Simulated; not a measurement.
# Rb2As2F8, PBE: a self-consistent calculation at fixed positions

Program: an electronic-structure code (development build), plane waves with its own PAW datasets. The cell is a known structure type with other elements put in, then strained and with its atoms displaced. It was generated, and needn't be a real material.

## Input

Lengths are in Å, energies in eV and positions fractional. Keys for the starting density, mixing and convergence are left out.

```yaml
crystal:
  lattice:
    - [5.291289, 0.0475, -0.049029]
    - [0.0475, 5.21863, -0.061812]
    - [-0.060039, -0.075693, 6.499317]
  atoms:
    - { symbol: Rb, position: [0.995123, 0.498293, 0.52527] }
    - { symbol: Rb, position: [0.463989, 0.996966, 0.524284] }
    - { symbol: As, position: [0.998886, 0.011577, 0.990329] }
    - { symbol: As, position: [0.510127, 0.498996, 0.998848] }
    - { symbol: F, position: [0.292978, 0.214795, 0.996489] }
    - { symbol: F, position: [0.767071, 0.28152, 0.000761] }
    - { symbol: F, position: [0.723705, 0.799032, 0.9619] }
    - { symbol: F, position: [0.210397, 0.708271, 0.001749] }
    - { symbol: F, position: [0.023473, 0.969773, 0.272019] }
    - { symbol: F, position: [0.565415, 0.463123, 0.710082] }
    - { symbol: F, position: [0.024236, 0.003489, 0.75198] }
    - { symbol: F, position: [0.524657, 0.50389, 0.302482] }
kpoints:
  mp_grid: { grid: [4, 4, 3], shift: [0.0, 0.0, 0.0] }
magnetization:
  spin_polarized: false
scf:
  occupations: { method: fermi_dirac }
  lower_state_search: "off"
hamiltonian:
  pseudopotentials: { kind: paw }
  xc: pbe
basis:
  ecutwfc: 420
```

## Result

- Free energy: -22712.4666 eV per cell, -1892.7056 eV per atom (its zero depends on the PAW datasets)
- Energy extrapolated to zero smearing: -22712.4665 eV per cell
- Valence electrons: 104
- k-points at the start of the run: 26
- Spin: not polarised

Electrons near each atom are the smooth valence density's integral over a sphere (radii in Å: Rb 1.40, As 1.40, F 0.96). The spheres may overlap, only waves up to 11 Å⁻¹ are summed, and the values aren't ionic charges.

| Atom | Electrons |
|---|---|
| Rb 1 | 7.47 |
| Rb 2 | 7.47 |
| As 3 | 16.80 |
| As 4 | 15.34 |
| F 5 | 6.82 |
| F 6 | 6.90 |
| F 7 | 6.82 |
| F 8 | 6.82 |
| F 9 | 6.77 |
| F 10 | 6.76 |
| F 11 | 7.00 |
| F 12 | 6.72 |

Long-wave Fourier components of the smooth valence density, as its integral over the cell times exp(-iG·r), in electrons:

| h k l | d, Å | Re | Im |
|---|---|---|---|
| 0 0 1 | 6.497 | 34.0 | 4.83 |
| 1 0 0 | 5.290 | 0.08 | 1.55 |
| 0 1 0 | 5.217 | 0.38 | -1.36 |
| 1 0 -1 | 4.139 | 4.77 | 0.58 |
| 0 1 -1 | 4.115 | 1.42 | -2.31 |
| 1 0 1 | 4.066 | -0.61 | 1.74 |
| 0 1 1 | 4.022 | 4.72 | -0.02 |
| 1 1 0 | 3.748 | 34.8 | -3.58 |
| 1 -1 0 | 3.682 | 32.9 | -8.74 |
| 1 1 -1 | 3.289 | 23.7 | 4.99 |
| 0 0 2 | 3.249 | 30.7 | 3.70 |
| 1 -1 1 | 3.208 | 25.3 | 1.93 |
| 1 1 1 | 3.206 | 25.8 | 0.37 |
| 1 -1 -1 | 3.198 | 23.2 | 1.98 |

This state isn't known to be the ground state.
